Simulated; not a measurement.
# CrNaS2, a composed functional +U: a self-consistent calculation at fixed positions

Program: an electronic-structure code (development build), plane waves with its own PAW datasets. The cell is strained, with displaced atoms. It was generated, and needn't be a real material.

## Input

Lengths are in Å, energies in eV and positions fractional. Keys for the starting density, mixing and convergence are left out.

```yaml
crystal:
  lattice:
    - [0.100967, -1.847136, 2.936167]
    - [0.948063, -3.316792, 0.110893]
    - [6.908375, -0.069498, 0.187409]
  atoms:
    - { symbol: Cr, position: [0.984675, 0.002682, 0.000533] }
    - { symbol: Na, position: [0.494998, 0.013044, 0.491528] }
    - { symbol: S, position: [0.233514, 0.512752, 0.788237] }
    - { symbol: S, position: [0.712716, 0.556112, 0.208198] }
kpoints:
  mp_grid: { grid: [6, 6, 3], shift: [0.0, 0.0, 0.0] }
magnetization:
  spin_polarized: false
scf:
  occupations: { method: methfessel_paxton, width: 0.1766 }
  lower_state_search: "off"
hamiltonian:
  pseudopotentials: { kind: paw }
  xc: { exchange: { rpbe: 0.56, slater: 0.44 }, correlation: vwn5 }
  hubbard:
    projectors: all-electron-ortho-atomic
    sites: [{ species: Cr, l: d, u_eff: 1.23 }]
basis:
  ecutwfc: 420
```

## Result

- Free energy: -6655.8074 eV per cell, -1663.9519 eV per atom (its zero depends on the PAW datasets)
- Energy extrapolated to zero smearing: -6655.8028 eV per cell
- Valence electrons: 35
- k-points at the start of the run: 56
- Spin: not polarised

Electrons near each atom are the smooth valence density's integral over a sphere (radii in Å: Cr 1.40, Na 1.40, S 1.32). The spheres may overlap, only waves up to 11 Å⁻¹ are summed, and the values aren't ionic charges.

| Atom | Electrons |
|---|---|
| Cr 1 | 13.51 |
| Na 2 | 8.41 |
| S 3 | 5.47 |
| S 4 | 5.50 |

Eigenvalues of the Hubbard occupation matrices (for one spin):

- Cr 1 3d: 0.35 0.41 0.52 0.56 0.69

Long-wave Fourier components of the smooth valence density, as the integral over the cell of the density times exp(-iG·r), in electrons:

| h k l | d, Å | Re | Im |
|---|---|---|---|
| 0 0 1 | 6.574 | 7.00 | -0.45 |
| 0 0 2 | 3.287 | 11.3 | 0.55 |
| 1 1 0 | 2.981 | 2.33 | 1.10 |
| 1 1 1 | 2.948 | 10.7 | 0.93 |
| 1 0 0 | 2.884 | 2.24 | 0.62 |
| 0 1 1 | 2.869 | 2.03 | 0.13 |
| 1 0 -1 | 2.769 | 10.8 | 0.02 |
| 0 1 0 | 2.754 | 10.8 | 0.33 |
| 1 1 -1 | 2.530 | 17.8 | -0.15 |
| 1 0 1 | 2.529 | 17.9 | 1.92 |
| 0 1 2 | 2.521 | 17.8 | -0.70 |
| 1 1 2 | 2.470 | 0.57 | 0.30 |
| 1 0 -2 | 2.313 | 0.56 | 1.04 |
| 0 1 -1 | 2.303 | 0.77 | 0.94 |

This state isn't known to be the ground state. Spin polarisation was switched off, and a magnetic state may lie much lower.
